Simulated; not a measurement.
# Se8Mo6Sr, r2SCAN: a self-consistent calculation at fixed positions

Program: an electronic-structure code (development build), plane waves with its own PAW datasets. The cell is a known structure type with other elements put in, then strained and with its atoms displaced. It was generated, and needn't be a real material.

## Input

Lengths are in Å, energies in eV and positions fractional. Keys for the starting density, mixing and convergence are left out.

```yaml
crystal:
  lattice:
    - [4.694163, 2.731417, 3.975405]
    - [-4.727604, 2.829721, 3.94751]
    - [0.068413, -5.388654, 3.842317]
  atoms:
    - { symbol: Se, position: [0.245539, 0.226555, 0.24863] }
    - { symbol: Se, position: [0.756626, 0.756642, 0.763949] }
    - { symbol: Mo, position: [0.232666, 0.42188, 0.56479] }
    - { symbol: Mo, position: [0.590592, 0.220274, 0.395557] }
    - { symbol: Mo, position: [0.423794, 0.540247, 0.204727] }
    - { symbol: Mo, position: [0.776228, 0.58217, 0.431356] }
    - { symbol: Mo, position: [0.432647, 0.752406, 0.598457] }
    - { symbol: Mo, position: [0.583367, 0.45933, 0.760604] }
    - { symbol: Se, position: [0.381632, 0.101224, 0.736009] }
    - { symbol: Se, position: [0.742029, 0.374782, 0.116168] }
    - { symbol: Se, position: [0.139363, 0.745955, 0.38649] }
    - { symbol: Se, position: [0.613062, 0.861291, 0.250728] }
    - { symbol: Se, position: [0.248883, 0.609346, 0.861199] }
    - { symbol: Se, position: [0.888632, 0.246515, 0.617315] }
    - { symbol: Sr, position: [0.99521, 0.008254, 0.001956] }
kpoints:
  mp_grid: { grid: [3, 3, 3], shift: [0.5, 0.5, 0.0] }
magnetization:
  spin_polarized: false
scf:
  occupations: { method: fermi_dirac }
  lower_state_search: "off"
hamiltonian:
  pseudopotentials: { kind: paw }
  xc: r2scan
basis:
  ecutwfc: 500
```

## Result

- Free energy: -77195.8249 eV per cell, -5146.3883 eV per atom (its zero depends on the PAW datasets)
- Energy extrapolated to zero smearing: -77195.7026 eV per cell
- Valence electrons: 222
- k-points at the start of the run: 14
- Spin: not polarised

Electrons near each atom are the smooth valence density's integral over a sphere (radii in Å: Se 1.40, Mo 1.40, Sr 1.40). The spheres may overlap, only waves up to 11 Å⁻¹ are summed, and the values aren't ionic charges.

| Atom | Electrons |
|---|---|
| Se 1 | 15.38 |
| Se 2 | 15.48 |
| Mo 3 | 13.00 |
| Mo 4 | 12.86 |
| Mo 5 | 12.88 |
| Mo 6 | 12.88 |
| Mo 7 | 13.18 |
| Mo 8 | 13.05 |
| Se 9 | 15.19 |
| Se 10 | 15.50 |
| Se 11 | 15.31 |
| Se 12 | 15.30 |
| Se 13 | 15.58 |
| Se 14 | 15.25 |
| Sr 15 | 8.08 |

Long-wave Fourier components of the smooth valence density, as its integral over the cell times exp(-iG·r), in electrons:

| h k l | d, Å | Re | Im |
|---|---|---|---|
| 0 1 0 | 6.775 | -32.4 | 1.58 |
| 1 0 0 | 6.727 | -32.4 | -0.01 |
| 0 0 1 | 6.617 | -31.1 | 1.33 |
| 1 1 0 | 4.840 | 7.44 | -4.65 |
| 1 0 1 | 4.765 | 4.84 | 4.60 |
| 0 1 -1 | 4.757 | 11.0 | 1.46 |
| 0 1 1 | 4.711 | -2.52 | -2.40 |
| 1 -1 0 | 4.710 | 6.28 | 3.12 |
| 1 0 -1 | 4.671 | 0.24 | 1.29 |
| 1 1 1 | 3.920 | 15.8 | 0.55 |
| 1 1 -1 | 3.892 | 8.39 | 1.19 |
| 1 -1 1 | 3.875 | 7.90 | -1.02 |
| 1 -1 -1 | 3.800 | 19.0 | -0.48 |
| 0 2 0 | 3.388 | -29.6 | -6.66 |

This state isn't known to be the ground state.
